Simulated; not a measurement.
# Hg2O8C2Li2, PBEsol: a self-consistent calculation at fixed positions

Program: an electronic-structure code (development build), plane waves with its own PAW datasets. The cell is a crystal's, with a point defect. It was generated, and needn't be a real material.

## Input

Lengths are in Å, energies in eV and positions fractional. Keys for the starting density, mixing and convergence are left out.

```yaml
crystal:
  lattice:
    - [4.397453, 0.054121, 0.015549]
    - [0.054121, 4.468164, -0.05882]
    - [0.027248, -0.103072, 7.799895]
  atoms:
    - { symbol: Hg, position: [0.499279, 0.990793, 0.164128] }
    - { symbol: Hg, position: [0.971221, 0.46876, 0.84368] }
    - { symbol: O, position: [0.976089, 0.488444, 0.262349] }
    - { symbol: C, position: [0.491466, 0.980661, 0.737111] }
    - { symbol: O, position: [0.14523, 0.285303, 0.147939] }
    - { symbol: C, position: [0.29504, 0.808411, 0.852901] }
    - { symbol: O, position: [0.833628, 0.678556, 0.142633] }
    - { symbol: O, position: [0.67284, 0.179725, 0.869734] }
    - { symbol: O, position: [0.198021, 0.703063, 0.374097] }
    - { symbol: O, position: [0.700305, 0.794474, 0.624359] }
    - { symbol: O, position: [0.813143, 0.302505, 0.385255] }
    - { symbol: O, position: [0.316157, 0.195733, 0.646552] }
    - { symbol: Li, position: [0.482518, 0.51034, 0.505737] }
    - { symbol: Li, position: [0.003381, 0.013141, 0.504107] }
kpoints:
  mp_grid: { grid: [4, 4, 3], shift: [0.5, 0.5, 0.5] }
magnetization:
  spin_polarized: false
scf:
  occupations: { method: gaussian, width: 0.0451 }
  lower_state_search: "off"
hamiltonian:
  pseudopotentials: { kind: paw }
  xc: pbesol
basis:
  ecutwfc: 420
```

## Result

- Free energy: -32700.6276 eV per cell, -2335.7591 eV per atom (its zero depends on the PAW datasets)
- Energy extrapolated to zero smearing: -32700.6274 eV per cell
- Valence electrons: 102
- k-points at the start of the run: 24
- Spin: not polarised

Electrons near each atom are the smooth valence density's integral over a sphere (radii in Å: Hg 1.40, O 0.95, C 1.06, Li 1.40). The spheres may overlap, only waves up to 11 Å⁻¹ are summed, and the values aren't ionic charges.

| Atom | Electrons |
|---|---|
| Hg 1 | 18.68 |
| Hg 2 | 18.90 |
| O 3 | 5.84 |
| C 4 | 4.69 |
| O 5 | 5.67 |
| C 6 | 3.63 |
| O 7 | 5.71 |
| O 8 | 5.73 |
| O 9 | 5.52 |
| O 10 | 5.70 |
| O 11 | 5.61 |
| O 12 | 5.76 |
| Li 13 | 4.15 |
| Li 14 | 4.14 |

Long-wave Fourier components of the smooth valence density, as its integral over the cell times exp(-iG·r), in electrons:

| h k l | d, Å | Re | Im |
|---|---|---|---|
| 0 0 1 | 7.798 | 10.8 | -3.44 |
| 0 1 0 | 4.466 | -1.78 | -4.25 |
| 1 0 0 | 4.396 | 4.13 | 5.10 |
| 0 1 -1 | 3.921 | -3.98 | 5.24 |
| 0 0 2 | 3.899 | -19.6 | -1.24 |
| 1 0 1 | 3.842 | -1.05 | 8.49 |
| 0 1 1 | 3.832 | 3.96 | -11.5 |
| 1 0 -1 | 3.817 | 3.77 | -3.17 |
| 1 1 0 | 3.172 | -33.1 | -6.36 |
| 1 -1 0 | 3.095 | -31.1 | 0.10 |
| 0 1 -2 | 2.976 | -4.40 | 24.1 |
| 1 1 -1 | 2.952 | -16.8 | -2.84 |
| 1 0 2 | 2.928 | -4.07 | 22.3 |
| 1 1 1 | 2.925 | -17.5 | -0.35 |

This state isn't known to be the ground state.
